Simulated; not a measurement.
# LaO6Ba2Pd, PBE: a self-consistent calculation at fixed positions

Program: an electronic-structure code (development build), plane waves with its own PAW datasets. The cell is a known structure type with other elements put in, then strained and with its atoms displaced. It was generated, and needn't be a real material.

## Input

Lengths are in Å, energies in eV and positions fractional. Keys for the starting density, mixing and convergence are left out.

```yaml
crystal:
  lattice:
    - [2.950121, 3.129377, 4.213785]
    - [2.9046, -3.038645, 4.198514]
    - [6.184113, 0.04854, -0.19716]
  atoms:
    - { symbol: La, position: [0.490322, 0.509871, 0.042529] }
    - { symbol: O, position: [0.178887, 0.750039, 0.310513] }
    - { symbol: O, position: [0.762831, 0.266125, 0.720476] }
    - { symbol: O, position: [0.805813, 0.229929, 0.226427] }
    - { symbol: O, position: [0.16701, 0.814229, 0.762926] }
    - { symbol: Ba, position: [0.749017, 0.733306, 0.241696] }
    - { symbol: Ba, position: [0.21535, 0.303836, 0.746906] }
    - { symbol: Pd, position: [0.010674, 0.96105, 0.569241] }
    - { symbol: O, position: [0.287364, 0.167884, 0.297769] }
    - { symbol: O, position: [0.767838, 0.803511, 0.719702] }
kpoints:
  mp_grid: { grid: [4, 4, 4], shift: [0.5, 0.5, 0.5] }
magnetization:
  spin_polarized: false
scf:
  occupations: { method: fermi_dirac }
  lower_state_search: "off"
hamiltonian:
  pseudopotentials: { kind: paw }
  xc: pbe
basis:
  ecutwfc: 420
```

## Result

- Free energy: -28527.9069 eV per cell, -2852.7907 eV per atom (its zero depends on the PAW datasets)
- Energy extrapolated to zero smearing: -28527.8089 eV per cell
- Valence electrons: 85
- k-points at the start of the run: 32
- Spin: not polarised

Electrons near each atom are the smooth valence density's integral over a sphere (radii in Å: La 1.40, O 0.95, Ba 1.40, Pd 1.40). The spheres may overlap, only waves up to 11 Å⁻¹ are summed, and the values aren't ionic charges.

| Atom | Electrons |
|---|---|
| La 1 | 8.43 |
| O 2 | 5.61 |
| O 3 | 5.57 |
| O 4 | 5.58 |
| O 5 | 6.05 |
| Ba 6 | 7.36 |
| Ba 7 | 7.36 |
| Pd 8 | 19.08 |
| O 9 | 5.58 |
| O 10 | 5.74 |

Long-wave Fourier components of the smooth valence density, as its integral over the cell times exp(-iG·r), in electrons:

| h k l | d, Å | Re | Im |
|---|---|---|---|
| 0 0 1 | 5.188 | -10.7 | 4.63 |
| 1 0 0 | 5.030 | 15.7 | -0.13 |
| 0 1 0 | 4.991 | 11.2 | 4.14 |
| 1 1 1 | 4.854 | -10.5 | 1.91 |
| 1 0 1 | 4.397 | -18.1 | 12.5 |
| 0 1 1 | 4.329 | -19.0 | 2.94 |
| 1 1 0 | 4.297 | 19.6 | 4.08 |
| 0 1 -1 | 3.143 | -13.0 | -8.05 |
| 1 0 -1 | 3.137 | -13.6 | -5.42 |
| 1 1 2 | 3.086 | 10.5 | -10.5 |
| 1 -1 0 | 3.084 | 14.0 | -7.26 |
| 2 1 1 | 3.008 | -13.4 | -0.65 |
| 1 2 1 | 2.969 | -13.3 | 2.92 |
| 1 0 2 | 2.690 | 7.79 | -8.43 |

This state isn't known to be the ground state.
